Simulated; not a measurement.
# H2Se, PBE: a self-consistent calculation at fixed positions

Program: an electronic-structure code (development build), plane waves with its own PAW datasets. The cell matches entry 1539482 of the Crystallography Open Database, at 1.017 times its volume per atom.

## Input

Lengths are in Å, energies in eV and positions fractional. Keys for the starting density, mixing and convergence are left out.

```yaml
crystal:
  lattice:
    - [0.0, 3.003491, 3.003491]
    - [3.003491, 0.0, 3.003491]
    - [3.003491, 3.003491, 0.0]
  atoms:
    - { symbol: H, position: [0.25, 0.25, 0.25], spin: 0.3333 }
    - { symbol: H, position: [0.75, 0.75, 0.75], spin: 0.3333 }
    - { symbol: Se, position: [0.0, 0.0, 0.0], spin: 0.3333 }
kpoints:
  mp_grid: { grid: [5, 5, 5], shift: [0.0, 0.0, 0.0] }
magnetization:
  spin_polarized: true
scf:
  occupations: { method: fermi_dirac, width: 0.041 }
hamiltonian:
  pseudopotentials: { kind: paw }
  xc: pbe
basis:
  ecutwfc: 420
total_charge: -1.0
```

## Result

- Free energy: -5495.1540 eV per cell, -1831.7180 eV per atom (its zero depends on the PAW datasets)
- Energy extrapolated to zero smearing: -5495.1503 eV per cell
- Valence electrons: 19
- k-points at the start of the run: 10
- Spin: collinear, with every site's spin moment under 0.01 μB

Electrons near each atom are the smooth valence density's integral over a sphere (radii in Å: H 0.66, Se 1.40). The spheres may overlap, only waves up to 11 Å⁻¹ are summed, and the values aren't ionic charges.

| Atom | Electrons |
|---|---|
| H 1 | 0.49 |
| H 2 | 0.49 |
| Se 3 | 14.84 |

Long-wave Fourier components of the smooth valence density, as its integral over the cell times exp(-iG·r), in electrons:

| h k l | d, Å | Re | Im |
|---|---|---|---|
| 0 0 1 | 3.468 | 11.9 | 0.00 |
| 0 1 0 | 3.468 | 11.9 | 0.00 |
| 1 0 0 | 3.468 | 11.9 | 0.00 |
| 1 1 1 | 3.468 | 11.9 | 0.00 |
| 0 1 1 | 3.003 | 9.54 | 0.00 |
| 1 0 1 | 3.003 | 9.54 | 0.00 |
| 1 1 0 | 3.003 | 9.54 | 0.00 |
| 0 1 -1 | 2.124 | 9.02 | 0.00 |
| 1 0 -1 | 2.124 | 9.02 | 0.00 |
| 1 1 2 | 2.124 | 9.02 | 0.00 |
| 1 2 1 | 2.124 | 9.02 | 0.00 |
| 1 -1 0 | 2.124 | 9.02 | 0.00 |
| 2 1 1 | 2.124 | 9.02 | 0.00 |
| 0 1 2 | 1.811 | 7.01 | 0.00 |

This state isn't known to be the ground state.
